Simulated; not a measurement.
# Y2Pt4, PBEsol: a self-consistent calculation at fixed positions

Program: an electronic-structure code (development build), plane waves with its own PAW datasets. The cell matches entry 1523663 of the Crystallography Open Database, at 0.996 times its volume per atom.

## Input

Lengths are in Å, energies in eV and positions fractional. Keys for the starting density, mixing and convergence are left out.

```yaml
crystal:
  lattice:
    - [0.0, 3.78236582, 3.78236582]
    - [3.78236582, 0.0, 3.78236582]
    - [3.78236582, 3.78236582, 0.0]
  atoms:
    - { symbol: "Y", position: [0.0, 0.0, 0.0] }
    - { symbol: "Y", position: [0.25, 0.25, 0.25] }
    - { symbol: Pt, position: [0.625, 0.625, 0.625] }
    - { symbol: Pt, position: [0.125, 0.625, 0.625] }
    - { symbol: Pt, position: [0.625, 0.625, 0.125] }
    - { symbol: Pt, position: [0.625, 0.125, 0.625] }
kpoints:
  mp_grid: { grid: [4, 4, 4], shift: [0.0, 0.0, 0.0] }
magnetization:
  spin_polarized: false
scf:
  occupations: { method: gaussian, width: 0.0741 }
  lower_state_search: "off"
hamiltonian:
  pseudopotentials: { kind: paw }
  xc: pbesol
basis:
  ecutwfc: 420
```

## Result

- Free energy: -57132.1193 eV per cell, -9522.0199 eV per atom (its zero depends on the PAW datasets)
- Energy extrapolated to zero smearing: -57132.1145 eV per cell
- Valence electrons: 94
- k-points at the start of the run: 8
- Spin: not polarised

Electrons near each atom are the smooth valence density's integral over a sphere (radii in Å: Y 1.40, Pt 1.40). The spheres may overlap, only waves up to 11 Å⁻¹ are summed, and the values aren't ionic charges.

| Atom | Electrons |
|---|---|
| Y 1 | 8.94 |
| Y 2 | 8.94 |
| Pt 3 | 17.20 |
| Pt 4 | 17.20 |
| Pt 5 | 17.20 |
| Pt 6 | 17.20 |

Long-wave Fourier components of the smooth valence density, as its integral over the cell times exp(-iG·r), in electrons:

| h k l | d, Å | Re | Im |
|---|---|---|---|
| 0 0 1 | 4.367 | -12.5 | 12.5 |
| 0 1 0 | 4.367 | -12.5 | 12.5 |
| 1 0 0 | 4.367 | -12.5 | 12.5 |
| 1 1 1 | 4.367 | -12.5 | -12.5 |
| 0 1 -1 | 2.675 | 8.95 | 0.00 |
| 1 0 -1 | 2.675 | 8.95 | 0.00 |
| 1 1 2 | 2.675 | 8.95 | 0.00 |
| 1 -1 0 | 2.675 | 8.95 | 0.00 |
| 1 2 1 | 2.675 | 8.95 | 0.00 |
| 2 1 1 | 2.675 | 8.95 | 0.00 |
| 0 1 2 | 2.281 | 14.7 | 14.7 |
| 0 2 1 | 2.281 | 14.7 | 14.7 |
| 1 0 2 | 2.281 | 14.7 | 14.7 |
| 1 1 -1 | 2.281 | 14.7 | -14.7 |

This state isn't known to be the ground state.
